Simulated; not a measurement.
# Bi4FeS7, PBE: a self-consistent calculation at fixed positions

Program: an electronic-structure code (development build), plane waves with its own PAW datasets. The cell is strained, with displaced atoms. It was generated, and needn't be a real material.

## Input

Lengths are in Å, energies in eV and positions fractional. Keys for the starting density, mixing and convergence are left out.

```yaml
crystal:
  lattice:
    - [0.02166, 4.015988, 0.024511]
    - [6.362421, -1.973163, -0.013964]
    - [2.935387, -0.054708, -11.560213]
  atoms:
    - { symbol: Bi, position: [0.082188, 0.224752, 0.083004] }
    - { symbol: Bi, position: [0.948663, 0.830908, 0.911413] }
    - { symbol: Bi, position: [0.365211, 0.627409, 0.337165] }
    - { symbol: Bi, position: [0.646539, 0.355272, 0.654493] }
    - { symbol: Fe, position: [0.043956, 0.951264, 0.503284] }
    - { symbol: S, position: [0.085327, 0.966968, 0.300953] }
    - { symbol: S, position: [0.051752, 0.061152, 0.686964] }
    - { symbol: S, position: [0.257477, 0.552677, 0.850498] }
    - { symbol: S, position: [0.815039, 0.469234, 0.126132] }
    - { symbol: S, position: [0.391226, 0.693493, 0.544561] }
    - { symbol: S, position: [0.596636, 0.297768, 0.457215] }
    - { symbol: S, position: [0.40291, 0.992831, 0.988629] }
kpoints:
  mp_grid: { grid: [5, 3, 2], shift: [0.5, 0.5, 0.0] }
magnetization:
  spin_polarized: false
scf:
  occupations: { method: fermi_dirac }
  lower_state_search: "off"
hamiltonian:
  pseudopotentials: { kind: paw }
  xc: pbe
basis:
  ecutwfc: 420
```

## Result

- Free energy: -60380.0213 eV per cell, -5031.6684 eV per atom (its zero depends on the PAW datasets)
- Energy extrapolated to zero smearing: -60379.9008 eV per cell
- Valence electrons: 118
- k-points at the start of the run: 16
- Spin: not polarised

Electrons near each atom are the smooth valence density's integral over a sphere (radii in Å: Bi 1.40, Fe 1.40, S 1.32). The spheres may overlap, only waves up to 11 Å⁻¹ are summed, and the values aren't ionic charges.

| Atom | Electrons |
|---|---|
| Bi 1 | 12.77 |
| Bi 2 | 12.97 |
| Bi 3 | 12.62 |
| Bi 4 | 12.74 |
| Fe 5 | 15.28 |
| S 6 | 5.25 |
| S 7 | 5.32 |
| S 8 | 5.16 |
| S 9 | 5.36 |
| S 10 | 5.27 |
| S 11 | 5.31 |
| S 12 | 5.65 |

Long-wave Fourier components of the smooth valence density, as its integral over the cell times exp(-iG·r), in electrons:

| h k l | d, Å | Re | Im |
|---|---|---|---|
| 0 0 1 | 11.559 | -8.45 | 1.24 |
| 0 1 0 | 6.176 | 7.14 | 2.09 |
| 0 1 1 | 6.109 | 2.02 | -0.79 |
| 0 0 2 | 5.779 | 20.1 | -0.78 |
| 0 1 -1 | 4.963 | -2.06 | -6.56 |
| 0 1 2 | 4.860 | -13.7 | 5.59 |
| 0 0 3 | 3.853 | 4.37 | 2.54 |
| 1 0 0 | 3.834 | 16.7 | -10.4 |
| 1 -1 0 | 3.804 | 18.4 | -9.52 |
| 0 1 -2 | 3.781 | 46.2 | -0.15 |
| 1 0 1 | 3.712 | -0.04 | 1.09 |
| 1 -1 -1 | 3.711 | -16.6 | 6.19 |
| 0 1 3 | 3.705 | -30.3 | -0.42 |
| 1 0 -1 | 3.571 | 19.9 | 0.36 |

This state isn't known to be the ground state.
